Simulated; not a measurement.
# Fe2N2, r2SCAN: a self-consistent calculation at fixed positions

Program: an electronic-structure code (development build), plane waves with its own PAW datasets. The cell is a known structure type with other elements put in, at an estimated volume. It was generated, and needn't be a real material.

## Input

Lengths are in Å, energies in eV and positions fractional. Keys for the starting density, mixing and convergence are left out.

```yaml
crystal:
  lattice:
    - [4.27117211, 2.13558605, 2.13558605]
    - [2.13558605, 4.27117211, 2.13558605]
    - [2.13558605, 2.13558605, 4.27117211]
  atoms:
    - { symbol: Fe, position: [0.0, 0.0, 0.0], spin: 5.0 }
    - { symbol: Fe, position: [0.5, 0.5, 0.5], spin: -5.0 }
    - { symbol: "N", position: [0.25, 0.25, 0.25] }
    - { symbol: "N", position: [0.75, 0.75, 0.75] }
kpoints:
  mp_grid: { grid: [7, 7, 7], shift: [0.5, 0.5, 0.5] }
magnetization:
  spin_polarized: true
scf:
  occupations: { method: fermi_dirac, width: 0.01 }
hamiltonian:
  pseudopotentials: { kind: paw }
  xc: r2scan
basis:
  ecutwfc: 500
```

## Result

- Free energy: -9741.0614 eV per cell, -2435.2654 eV per atom (its zero depends on the PAW datasets)
- Energy extrapolated to zero smearing: -9741.0611 eV per cell
- Valence electrons: 42
- k-points at the start of the run: 44
- Spin: collinear
- Total spin moment of the cell: about 0.0 μB

Electrons near each atom are the smooth valence density's integral over a sphere (radii in Å: Fe 1.40, N 1.02). The spheres may overlap, only waves up to 11 Å⁻¹ are summed, and the values aren't ionic charges. The spin moments are the program's own, from other spheres that don't overlap.

| Atom | Electrons | Spin moment, μB |
|---|---|---|
| Fe 1 | 15.62 | 3.62 |
| Fe 2 | 15.62 | -3.62 |
| N 3 | 4.93 | 0.00 |
| N 4 | 4.93 | 0.00 |

Long-wave Fourier components of the smooth valence density, as its integral over the cell times exp(-iG·r), in electrons:

| h k l | d, Å | Re | Im |
|---|---|---|---|
| 0 1 1 | 2.466 | 14.2 | 0.00 |
| 1 0 1 | 2.466 | 14.2 | 0.00 |
| 1 1 0 | 2.466 | 14.2 | 0.00 |
| 2 2 2 | 2.466 | 14.2 | 0.00 |
| 1 1 2 | 2.136 | 22.4 | 0.00 |
| 1 2 1 | 2.136 | 22.4 | 0.00 |
| 2 1 1 | 2.136 | 22.4 | 0.00 |
| 0 1 -1 | 1.510 | 14.1 | 0.00 |
| 1 0 -1 | 1.510 | 14.1 | 0.00 |
| 1 -1 0 | 1.510 | 14.1 | 0.00 |
| 2 3 3 | 1.510 | 14.1 | 0.00 |
| 3 2 3 | 1.510 | 14.1 | 0.00 |
| 3 3 2 | 1.510 | 14.1 | 0.00 |
| 0 0 2 | 1.288 | 8.14 | 0.00 |

This state isn't known to be the ground state.
